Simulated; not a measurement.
# VPt3, a composed functional: a self-consistent calculation at fixed positions

Program: an electronic-structure code (development build), plane waves with its own PAW datasets. The cell matches entry 1522417 of the Crystallography Open Database, at 1.026 times its volume per atom.

## Input

Lengths are in Å, energies in eV and positions fractional. Keys for the starting density, mixing and convergence are left out.

```yaml
crystal:
  lattice:
    - [3.90335069, 0.0, 0.0]
    - [0.0, 3.90335069, 0.0]
    - [0.0, 0.0, 3.90335069]
  atoms:
    - { symbol: V, position: [0.0, 0.0, 0.0], spin: 2.0 }
    - { symbol: Pt, position: [0.0, 0.5, 0.5] }
    - { symbol: Pt, position: [0.5, 0.0, 0.5] }
    - { symbol: Pt, position: [0.5, 0.5, 0.0] }
kpoints:
  mp_grid: { grid: [5, 5, 5], shift: [0, 0, 0] }
magnetization:
  spin_polarized: true
scf:
  occupations: { method: fermi_dirac, width: 0.0121 }
hamiltonian:
  pseudopotentials: { kind: paw }
  xc:
    exchange: pbe
    correlation: pbe
    exx: { coeff: 0.47, omega: 0.276 }
basis:
  ecutwfc: 420
```

## Result

- Free energy: -40495.0963 eV per cell, -10123.7741 eV per atom (its zero depends on the PAW datasets)
- Energy extrapolated to zero smearing: -40495.0958 eV per cell
- Valence electrons: 67
- k-points at the start of the run: 10
- Spin: collinear
- Total spin moment of the cell: about 1.7 μB

Electrons near each atom are the smooth valence density's integral over a sphere (radii in Å: V 1.40, Pt 1.40). The spheres may overlap, only waves up to 11 Å⁻¹ are summed, and the values aren't ionic charges. The spin moments are the program's own, from other spheres that don't overlap.

| Atom | Electrons | Spin moment, μB |
|---|---|---|
| V 1 | 12.01 | 2.00 |
| Pt 2 | 17.23 | -0.17 |
| Pt 3 | 17.23 | -0.17 |
| Pt 4 | 17.23 | -0.17 |

Long-wave Fourier components of the smooth valence density, as its integral over the cell times exp(-iG·r), in electrons:

| h k l | d, Å | Re | Im |
|---|---|---|---|
| 0 0 1 | 3.903 | -3.59 | 0.00 |
| 0 1 0 | 3.903 | -3.59 | 0.00 |
| 1 0 0 | 3.903 | -3.59 | 0.00 |
| 0 1 1 | 2.760 | -2.32 | 0.00 |
| 0 1 -1 | 2.760 | -2.32 | 0.00 |
| 1 0 1 | 2.760 | -2.32 | 0.00 |
| 1 0 -1 | 2.760 | -2.32 | 0.00 |
| 1 1 0 | 2.760 | -2.32 | 0.00 |
| 1 -1 0 | 2.760 | -2.32 | 0.00 |
| 1 1 1 | 2.254 | 29.5 | 0.00 |
| 1 1 -1 | 2.254 | 29.5 | 0.00 |
| 1 -1 1 | 2.254 | 29.5 | 0.00 |
| 1 -1 -1 | 2.254 | 29.5 | 0.00 |
| 0 0 2 | 1.952 | 23.8 | 0.00 |

This state isn't known to be the ground state.
